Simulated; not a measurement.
# H2O4In2CaF6Au, r2SCAN: a self-consistent calculation at fixed positions

Program: an electronic-structure code (development build), plane waves with its own PAW datasets. The cell is a stack of two films. It was generated, and needn't be a real material.

## Input

Lengths are in Å, energies in eV and positions fractional. Keys for the starting density, mixing and convergence are left out.

```yaml
crystal:
  lattice:
    - [5.72761, 0.085194, 0.017485]
    - [0.912453, -5.870665, -0.007034]
    - [0.02064, 0.011093, 6.634658]
  atoms:
    - { symbol: H, position: [0.693208, 0.801392, 0.264395] }
    - { symbol: H, position: [0.016482, 0.207435, 0.076053] }
    - { symbol: O, position: [0.885302, 0.667273, 0.21834] }
    - { symbol: O, position: [0.910599, 0.167845, 0.215679] }
    - { symbol: O, position: [0.43328, 0.968545, 0.294779] }
    - { symbol: O, position: [0.41852, 0.482796, 0.308912] }
    - { symbol: In, position: [0.544055, 0.216119, 0.091088] }
    - { symbol: In, position: [0.196229, 0.829372, 0.237214] }
    - { symbol: Ca, position: [0.41113, 0.895392, 0.564097] }
    - { symbol: F, position: [0.074443, 0.109323, 0.463255] }
    - { symbol: F, position: [0.044821, 0.345316, 0.839895] }
    - { symbol: F, position: [0.639696, 0.217381, 0.61452] }
    - { symbol: F, position: [0.750388, 0.663455, 0.65352] }
    - { symbol: F, position: [0.303715, 0.809557, 0.878528] }
    - { symbol: F, position: [0.243397, 0.522087, 0.489959] }
    - { symbol: Au, position: [0.932523, 0.350822, 0.556809] }
kpoints:
  mp_grid: { grid: [3, 3, 3], shift: [0.0, 0.0, 0.5] }
magnetization:
  spin_polarized: false
scf:
  occupations: { method: fermi_dirac }
  lower_state_search: "off"
hamiltonian:
  pseudopotentials: { kind: paw }
  xc: r2scan
basis:
  ecutwfc: 500
```

## Result

- Free energy: -33359.8265 eV per cell, -2084.9892 eV per atom (its zero depends on the PAW datasets)
- Energy extrapolated to zero smearing: -33359.7582 eV per cell
- Valence electrons: 123
- k-points at the start of the run: 14
- Spin: not polarised

Electrons near each atom are the smooth valence density's integral over a sphere (radii in Å: H 0.66, O 0.95, In 1.40, Ca 1.40, F 0.96, Au 1.40). The spheres may overlap, only waves up to 11 Å⁻¹ are summed, and the values aren't ionic charges.

| Atom | Electrons |
|---|---|
| H 1 | 0.56 |
| H 2 | 0.70 |
| O 3 | 5.53 |
| O 4 | 5.68 |
| O 5 | 6.01 |
| O 6 | 5.54 |
| In 7 | 11.25 |
| In 8 | 12.08 |
| Ca 9 | 9.06 |
| F 10 | 7.07 |
| F 11 | 6.70 |
| F 12 | 6.72 |
| F 13 | 6.69 |
| F 14 | 6.68 |
| F 15 | 6.69 |
| Au 16 | 18.67 |

Long-wave Fourier components of the smooth valence density, as its integral over the cell times exp(-iG·r), in electrons:

| h k l | d, Å | Re | Im |
|---|---|---|---|
| 0 0 1 | 6.635 | -27.3 | -12.8 |
| 0 1 0 | 5.884 | -0.28 | -11.9 |
| 1 0 0 | 5.673 | 6.77 | -8.11 |
| 0 1 -1 | 4.409 | 1.93 | 16.0 |
| 1 1 0 | 4.401 | 4.93 | -20.6 |
| 0 1 1 | 4.395 | 13.2 | -5.73 |
| 1 0 1 | 4.326 | -19.2 | 2.72 |
| 1 0 -1 | 4.298 | -0.24 | -5.94 |
| 1 -1 0 | 3.827 | -31.0 | 1.38 |
| 1 1 1 | 3.672 | 17.3 | 4.36 |
| 1 1 -1 | 3.663 | -9.77 | 29.3 |
| 1 -1 1 | 3.324 | -6.96 | -18.2 |
| 0 0 2 | 3.317 | -0.40 | -16.3 |
| 1 -1 -1 | 3.305 | 14.2 | -7.32 |

This state isn't known to be the ground state.
